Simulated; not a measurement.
# Ba2Ge4, PBEsol with spin-orbit coupling: a self-consistent calculation at fixed positions

Program: an electronic-structure code (development build), plane waves with its own PAW datasets. The cell is strained, with displaced atoms. It was generated, and needn't be a real material.

## Input

Lengths are in Å, energies in eV and positions fractional. Keys for the starting density, mixing and convergence are left out.

```yaml
crystal:
  lattice:
    - [-0.017432, 4.843645, -0.04502]
    - [4.944474, -0.017432, 0.081808]
    - [2.3368, 2.482842, -7.53485]
  atoms:
    - { symbol: Ba, position: [0.005089, 0.993114, 0.004896] }
    - { symbol: Ba, position: [0.764999, 0.253444, 0.494978] }
    - { symbol: Ge, position: [0.424411, 0.402318, 0.17791] }
    - { symbol: Ge, position: [0.180255, 0.664919, 0.662781] }
    - { symbol: Ge, position: [0.318151, 0.829355, 0.330091] }
    - { symbol: Ge, position: [0.594161, 0.584006, 0.82877] }
kpoints:
  mp_grid: { grid: [4, 4, 3], shift: [0.5, 0.5, 0.0] }
magnetization:
  noncollinear: true
  spin_orbit: true
scf:
  occupations: { method: cold, width: 0.255 }
hamiltonian:
  pseudopotentials: { kind: paw_fr }
  xc: pbesol
basis:
  ecutwfc: 420
```

## Result

- Free energy: -28752.0024 eV per cell, -4792.0004 eV per atom (its zero depends on the PAW datasets)
- Energy extrapolated to zero smearing: -28752.0059 eV per cell
- Valence electrons: 76
- k-points at the start of the run: 24
- Spin: spinor wavefunctions, with every site's spin moment under 0.01 μB

Electrons near each atom are the smooth valence density's integral over a sphere (radii in Å: Ba 1.40, Ge 1.40). The spheres may overlap, only waves up to 11 Å⁻¹ are summed, and the values aren't ionic charges.

| Atom | Electrons |
|---|---|
| Ba 1 | 7.37 |
| Ba 2 | 7.37 |
| Ge 3 | 12.80 |
| Ge 4 | 12.82 |
| Ge 5 | 12.85 |
| Ge 6 | 12.77 |

Long-wave Fourier components of the smooth valence density, as its integral over the cell times exp(-iG·r), in electrons:

| h k l | d, Å | Re | Im |
|---|---|---|---|
| 0 0 1 | 7.549 | -1.19 | -1.07 |
| 0 1 0 | 4.744 | -14.2 | 13.8 |
| 0 1 1 | 4.652 | -13.5 | -14.6 |
| 1 0 1 | 4.636 | -14.7 | 14.4 |
| 1 0 0 | 4.587 | -13.4 | -14.3 |
| 0 0 2 | 3.775 | -13.9 | 0.06 |
| 0 1 -1 | 3.586 | 6.76 | 4.74 |
| 1 0 2 | 3.522 | 6.27 | 5.58 |
| 1 -1 0 | 3.471 | -0.07 | -1.86 |
| 0 1 2 | 3.469 | 5.52 | -4.38 |
| 1 0 -1 | 3.458 | 4.98 | -2.33 |
| 1 1 1 | 3.448 | 0.09 | -1.42 |
| 1 -1 1 | 3.198 | 24.5 | -1.50 |
| 1 1 0 | 3.148 | 27.8 | -0.26 |

This state isn't known to be the ground state.
